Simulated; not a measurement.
# Ru4Se8, a composed functional: a self-consistent calculation at fixed positions

Program: an electronic-structure code (development build), plane waves with its own PAW datasets. The cell is a known structure type with other elements put in, at an estimated volume. It was generated, and needn't be a real material.

## Input

Lengths are in Å, energies in eV and positions fractional. Keys for the starting density, mixing and convergence are left out.

```yaml
crystal:
  lattice:
    - [5.857273, 0.0, 0.0]
    - [0.0, 5.857273, 0.0]
    - [0.0, 0.0, 5.857273]
  atoms:
    - { symbol: Ru, position: [0.0, 0.0, 0.0] }
    - { symbol: Ru, position: [0.5, 0.0, 0.5] }
    - { symbol: Ru, position: [0.5, 0.5, 0.0] }
    - { symbol: Ru, position: [0.0, 0.5, 0.5] }
    - { symbol: Se, position: [0.38831, 0.38831, 0.38831] }
    - { symbol: Se, position: [0.11169, 0.61169, 0.88831] }
    - { symbol: Se, position: [0.88831, 0.11169, 0.61169] }
    - { symbol: Se, position: [0.61169, 0.88831, 0.11169] }
    - { symbol: Se, position: [0.61169, 0.61169, 0.61169] }
    - { symbol: Se, position: [0.88831, 0.38831, 0.11169] }
    - { symbol: Se, position: [0.11169, 0.88831, 0.38831] }
    - { symbol: Se, position: [0.38831, 0.11169, 0.88831] }
kpoints:
  mp_grid: { grid: [3, 3, 3], shift: [0.5, 0.5, 0.5] }
magnetization:
  spin_polarized: false
scf:
  occupations: { method: fermi_dirac, width: 0.0616 }
  lower_state_search: "off"
hamiltonian:
  pseudopotentials: { kind: paw }
  xc: { exchange: r2scan, correlation: pbe }
basis:
  ecutwfc: 500
```

## Result

- Free energy: -67387.8575 eV per cell, -5615.6548 eV per atom (its zero depends on the PAW datasets)
- Energy extrapolated to zero smearing: -67387.8575 eV per cell
- Valence electrons: 192
- k-points at the start of the run: 4
- Spin: not polarised

Electrons near each atom are the smooth valence density's integral over a sphere (radii in Å: Ru 1.40, Se 1.40). The spheres may overlap, only waves up to 11 Å⁻¹ are summed, and the values aren't ionic charges.

| Atom | Electrons |
|---|---|
| Ru 1 | 15.47 |
| Ru 2 | 15.47 |
| Ru 3 | 15.47 |
| Ru 4 | 15.47 |
| Se 5 | 15.44 |
| Se 6 | 15.44 |
| Se 7 | 15.44 |
| Se 8 | 15.44 |
| Se 9 | 15.44 |
| Se 10 | 15.44 |
| Se 11 | 15.44 |
| Se 12 | 15.44 |

Long-wave Fourier components of the smooth valence density, as its integral over the cell times exp(-iG·r), in electrons:

| h k l | d, Å | Re | Im |
|---|---|---|---|
| 1 1 1 | 3.382 | 1.50 | 0.00 |
| 1 1 -1 | 3.382 | 1.50 | 0.00 |
| 1 -1 1 | 3.382 | 1.50 | 0.00 |
| 1 -1 -1 | 3.382 | 1.50 | 0.00 |
| 0 0 2 | 2.929 | 52.2 | 0.00 |
| 0 2 0 | 2.929 | 52.2 | 0.00 |
| 2 0 0 | 2.929 | 52.2 | 0.00 |
| 0 2 1 | 2.619 | 50.2 | 0.00 |
| 0 2 -1 | 2.619 | -50.2 | 0.00 |
| 1 0 2 | 2.619 | 50.2 | 0.00 |
| 1 0 -2 | 2.619 | -50.2 | 0.00 |
| 2 1 0 | 2.619 | 50.2 | 0.00 |
| 2 -1 0 | 2.619 | -50.2 | 0.00 |
| 1 1 2 | 2.391 | -35.8 | 0.00 |

This state isn't known to be the ground state.
